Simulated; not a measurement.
# VCNCl, a composed functional: a self-consistent calculation at fixed positions

Program: an electronic-structure code (development build), plane waves with its own PAW datasets. The system is an isolated atom, molecule or cluster in a periodic box.

## Input

Lengths are in Å, energies in eV and positions fractional. Keys for the starting density, mixing and convergence are left out.

```yaml
crystal:
  lattice:
    - [16.704295, 0.0, 0.0]
    - [0.0, 16.704295, 0.0]
    - [0.0, 0.0, 16.704295]
  atoms:
    - { symbol: V, position: [0.5, 0.5, 0.5], spin: 2 }
    - { symbol: C, position: [0.605261886, 0.5, 0.573023383] }
    - { symbol: "N", position: [0.662319539, 0.5, 0.612606018] }
    - { symbol: Cl, position: [0.382274593, 0.5, 0.581669708] }
kpoints:
  mp_grid: { grid: [1, 1, 1], shift: [0.0, 0.0, 0.0] }
magnetization:
  spin_polarized: true
scf:
  occupations: { method: fermi_dirac }
hamiltonian:
  pseudopotentials: { kind: paw }
  xc:
    exchange: { pbe: { weight: 1.0, kappa: 0.985, mu: 0.2378 } }
    correlation: pbesol
basis:
  ecutwfc: 420
```

## Result

- Free energy: -4649.3655 eV per cell, -1162.3414 eV per atom (its zero depends on the PAW datasets)
- Energy extrapolated to zero smearing: -4649.3425 eV per cell
- Valence electrons: 29
- k-points at the start of the run: 1
- Spin: collinear
- Total spin moment of the cell: about 3.0 μB

Electrons near each atom are the smooth valence density's integral over a sphere (radii in Å: V 1.40, C 1.06, N 1.02, Cl 1.28). The spheres may overlap, only waves up to 11 Å⁻¹ are summed, and the values aren't ionic charges. The spin moments are the program's own, from other spheres that don't overlap.

| Atom | Electrons | Spin moment, μB |
|---|---|---|
| V 1 | 11.69 | 2.20 |
| C 2 | 4.62 | -0.02 |
| N 3 | 5.21 | 0.02 |
| Cl 4 | 6.13 | -0.07 |

Long-wave Fourier components of the smooth valence density, as its integral over the cell times exp(-iG·r), in electrons:

| h k l | d, Å | Re | Im |
|---|---|---|---|
| 0 0 1 | 16.704 | -25.9 | 8.71 |
| 0 1 0 | 16.704 | -28.5 | 0.00 |
| 1 0 0 | 16.704 | -23.3 | 2.09 |
| 0 1 1 | 11.812 | 25.4 | -8.53 |
| 0 1 -1 | 11.812 | 25.4 | 8.53 |
| 1 0 1 | 11.812 | 19.6 | -7.08 |
| 1 0 -1 | 11.812 | 22.9 | 4.31 |
| 1 1 0 | 11.812 | 22.9 | -2.09 |
| 1 -1 0 | 11.812 | 22.9 | -2.09 |
| 1 1 1 | 9.644 | -19.2 | 6.96 |
| 1 1 -1 | 9.644 | -22.5 | -4.18 |
| 1 -1 1 | 9.644 | -19.2 | 6.96 |
| 1 -1 -1 | 9.644 | -22.5 | -4.18 |
| 0 0 2 | 8.352 | 18.1 | -13.7 |

This state isn't known to be the ground state.
